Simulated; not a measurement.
# Se7Ho4Cu2K2, PBE: a self-consistent calculation at fixed positions

Program: an electronic-structure code (development build), plane waves with its own PAW datasets. The cell is a crystal's, with a point defect. It was generated, and needn't be a real material.

## Input

Lengths are in Å, energies in eV and positions fractional. Keys for the starting density, mixing and convergence are left out.

```yaml
crystal:
  lattice:
    - [4.081845, 0.005608, 0.000457]
    - [2.031443, -6.859644, 0.010342]
    - [-0.00159, 0.02082, -14.08767]
  atoms:
    - { symbol: Se, position: [0.445618, 0.127442, 0.73888] }
    - { symbol: Se, position: [0.586017, 0.850105, 0.239817] }
    - { symbol: Se, position: [0.062999, 0.99741, 0.999529] }
    - { symbol: Se, position: [0.766014, 0.5246, 0.91514] }
    - { symbol: Se, position: [0.283422, 0.471224, 0.385834] }
    - { symbol: Se, position: [0.315937, 0.474403, 0.112856] }
    - { symbol: Se, position: [0.726559, 0.512688, 0.614454] }
    - { symbol: Ho, position: [0.639124, 0.752405, 0.073599] }
    - { symbol: Ho, position: [0.393268, 0.277542, 0.566446] }
    - { symbol: Ho, position: [0.361647, 0.262589, 0.945049] }
    - { symbol: Ho, position: [0.691958, 0.769313, 0.429612] }
    - { symbol: Cu, position: [0.788971, 0.344835, 0.747984] }
    - { symbol: Cu, position: [0.118498, 0.702915, 0.268127] }
    - { symbol: K, position: [0.136366, 0.749955, 0.728825] }
    - { symbol: K, position: [0.923741, 0.194809, 0.235898] }
kpoints:
  mp_grid: { grid: [5, 3, 2], shift: [0.0, 0.0, 0.0] }
magnetization:
  spin_polarized: false
scf:
  occupations: { method: fermi_dirac }
  lower_state_search: "off"
hamiltonian:
  pseudopotentials: { kind: paw }
  xc: pbe
basis:
  ecutwfc: 420
```

## Result

- Free energy: -99893.9768 eV per cell, -6659.5985 eV per atom (its zero depends on the PAW datasets)
- Energy extrapolated to zero smearing: -99892.5925 eV per cell
- Valence electrons: 252
- k-points at the start of the run: 16
- Spin: not polarised

Electrons near each atom are the smooth valence density's integral over a sphere (radii in Å: Se 1.40, Ho 1.40, Cu 1.40, K 1.40). The spheres may overlap, only waves up to 11 Å⁻¹ are summed, and the values aren't ionic charges.

| Atom | Electrons |
|---|---|
| Se 1 | 15.16 |
| Se 2 | 15.50 |
| Se 3 | 15.16 |
| Se 4 | 15.15 |
| Se 5 | 15.14 |
| Se 6 | 15.11 |
| Se 7 | 15.36 |
| Ho 8 | 19.15 |
| Ho 9 | 19.10 |
| Ho 10 | 19.00 |
| Ho 11 | 18.96 |
| Cu 12 | 18.66 |
| Cu 13 | 18.90 |
| K 14 | 7.87 |
| K 15 | 7.86 |

Long-wave Fourier components of the smooth valence density, as its integral over the cell times exp(-iG·r), in electrons:

| h k l | d, Å | Re | Im |
|---|---|---|---|
| 0 0 1 | 14.088 | 15.1 | -4.76 |
| 0 0 2 | 7.044 | -1.16 | -7.88 |
| 0 1 0 | 6.862 | -39.7 | 2.93 |
| 0 1 -1 | 6.177 | -49.9 | 5.58 |
| 0 1 1 | 6.162 | 77.1 | -7.76 |
| 0 1 -2 | 4.923 | -0.66 | -6.87 |
| 0 1 2 | 4.908 | -10.7 | -5.13 |
| 0 0 3 | 4.696 | 30.8 | -0.95 |
| 1 0 0 | 3.915 | -32.5 | 6.39 |
| 1 1 0 | 3.909 | -29.5 | 9.52 |
| 0 1 -3 | 3.881 | -13.4 | 3.44 |
| 0 1 3 | 3.870 | 20.7 | -1.10 |
| 1 0 1 | 3.773 | -9.93 | -12.4 |
| 1 0 -1 | 3.772 | 27.2 | 2.22 |

This state isn't known to be the ground state.
